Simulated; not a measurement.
# Na2Zn2Sn2, r2SCAN: a self-consistent calculation at fixed positions

Program: an electronic-structure code (development build), plane waves with its own PAW datasets. The cell is a known structure type with other elements put in, at an estimated volume. It was generated, and needn't be a real material.

## Input

Lengths are in Å, energies in eV and positions fractional. Keys for the starting density, mixing and convergence are left out.

```yaml
crystal:
  lattice:
    - [4.578158, 0.0, 0.0]
    - [-2.289079, 3.964803, 0.0]
    - [0.0, 0.0, 7.502082]
  atoms:
    - { symbol: Na, position: [0.0, 0.0, 0.247] }
    - { symbol: Na, position: [0.0, 0.0, 0.747] }
    - { symbol: Zn, position: [0.3333, 0.6667, 0.0518] }
    - { symbol: Zn, position: [0.6666, 0.3333, 0.5518] }
    - { symbol: Sn, position: [0.3333, 0.6667, 0.467] }
    - { symbol: Sn, position: [0.6666, 0.3333, 0.967] }
kpoints:
  mp_grid: { grid: [5, 5, 3], shift: [0.0, 0.0, 0.0] }
magnetization:
  spin_polarized: false
scf:
  occupations: { method: cold, width: 0.069 }
  lower_state_search: "off"
hamiltonian:
  pseudopotentials: { kind: paw }
  xc: r2scan
basis:
  ecutwfc: 500
```

## Result

- Free energy: -21706.5324 eV per cell, -3617.7554 eV per atom (its zero depends on the PAW datasets)
- Energy extrapolated to zero smearing: -21706.5321 eV per cell
- Valence electrons: 70
- k-points at the start of the run: 24
- Spin: not polarised

Electrons near each atom are the smooth valence density's integral over a sphere (radii in Å: Na 1.40, Zn 1.40, Sn 1.40). The spheres may overlap, only waves up to 11 Å⁻¹ are summed, and the values aren't ionic charges.

| Atom | Electrons |
|---|---|
| Na 1 | 8.30 |
| Na 2 | 8.30 |
| Zn 3 | 11.17 |
| Zn 4 | 11.17 |
| Sn 5 | 12.29 |
| Sn 6 | 12.29 |

Long-wave Fourier components of the smooth valence density, as its integral over the cell times exp(-iG·r), in electrons:

| h k l | d, Å | Re | Im |
|---|---|---|---|
| 0 1 0 | 3.965 | -4.97 | 0.00 |
| 1 0 0 | 3.965 | -4.98 | -0.01 |
| 1 -1 0 | 3.965 | -4.98 | -0.01 |
| 0 0 2 | 3.751 | 18.3 | -4.17 |
| 0 1 1 | 3.505 | 8.36 | -0.64 |
| 0 1 -1 | 3.505 | -8.36 | -0.64 |
| 1 0 1 | 3.505 | -8.36 | 0.64 |
| 1 0 -1 | 3.505 | 8.36 | 0.65 |
| 1 -1 1 | 3.505 | 8.36 | -0.64 |
| 1 -1 -1 | 3.505 | -8.36 | -0.65 |
| 0 1 2 | 2.725 | -25.9 | 1.33 |
| 0 1 -2 | 2.725 | -25.9 | -1.33 |
| 1 0 2 | 2.725 | -25.9 | 1.33 |
| 1 0 -2 | 2.725 | -25.9 | -1.34 |

This state isn't known to be the ground state.
